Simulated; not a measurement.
# EuIrAl4B2, PBE: a self-consistent calculation at fixed positions

Program: an electronic-structure code (development build), plane waves with its own PAW datasets. The cell is a known structure type with other elements put in, then strained and with its atoms displaced. It was generated, and needn't be a real material.

## Input

Lengths are in Å, energies in eV and positions fractional. Keys for the starting density, mixing and convergence are left out.

```yaml
crystal:
  lattice:
    - [4.025085, 0.007543, 0.00429]
    - [0.007543, 4.053515, 0.013727]
    - [0.008459, 0.027065, 8.003366]
  atoms:
    - { symbol: Eu, position: [0.996977, 0.015383, 0.516986] }
    - { symbol: Ir, position: [0.983502, 0.002851, 0.997781] }
    - { symbol: Al, position: [0.022092, 0.478011, 0.176123] }
    - { symbol: Al, position: [0.507821, 0.008271, 0.162732] }
    - { symbol: Al, position: [0.961192, 0.521109, 0.822002] }
    - { symbol: Al, position: [0.489176, 0.996593, 0.839508] }
    - { symbol: B, position: [0.506208, 0.474042, 0.357219] }
    - { symbol: B, position: [0.512743, 0.567404, 0.661997] }
kpoints:
  mp_grid: { grid: [5, 5, 3], shift: [0.0, 0.5, 0.5] }
magnetization:
  spin_polarized: false
scf:
  occupations: { method: fermi_dirac }
  lower_state_search: "off"
hamiltonian:
  pseudopotentials: { kind: paw }
  xc: pbe
basis:
  ecutwfc: 420
```

## Result

- Free energy: -23158.8034 eV per cell, -2894.8504 eV per atom (its zero depends on the PAW datasets)
- Energy extrapolated to zero smearing: -23158.3731 eV per cell
- Valence electrons: 52
- k-points at the start of the run: 38
- Spin: not polarised

Electrons near each atom are the smooth valence density's integral over a sphere (radii in Å: Eu 1.40, Ir 1.40, Al 1.40, B 1.15). The spheres may overlap, only waves up to 11 Å⁻¹ are summed, and the values aren't ionic charges.

| Atom | Electrons |
|---|---|
| Eu 1 | 14.68 |
| Ir 2 | 16.63 |
| Al 3 | 2.35 |
| Al 4 | 2.49 |
| Al 5 | 2.49 |
| Al 6 | 2.62 |
| B 7 | 2.38 |
| B 8 | 2.51 |

Long-wave Fourier components of the smooth valence density, as its integral over the cell times exp(-iG·r), in electrons:

| h k l | d, Å | Re | Im |
|---|---|---|---|
| 0 0 1 | 8.003 | 1.97 | 2.06 |
| 0 1 0 | 4.053 | 20.8 | -0.92 |
| 1 0 0 | 4.025 | 20.5 | 1.91 |
| 0 0 2 | 4.002 | 20.4 | -2.03 |
| 0 1 1 | 3.626 | 1.79 | 1.96 |
| 0 1 -1 | 3.606 | 3.92 | -0.69 |
| 1 0 1 | 3.599 | 2.13 | 2.15 |
| 1 0 -1 | 3.593 | 2.83 | -0.29 |
| 1 1 0 | 2.861 | 19.3 | -0.41 |
| 0 1 2 | 2.857 | 19.8 | -3.10 |
| 1 -1 0 | 2.851 | 19.3 | 2.34 |
| 1 0 2 | 2.841 | 19.0 | -0.73 |
| 0 1 -2 | 2.838 | 18.8 | 0.60 |
| 1 0 -2 | 2.835 | 19.0 | 2.85 |

This state isn't known to be the ground state.
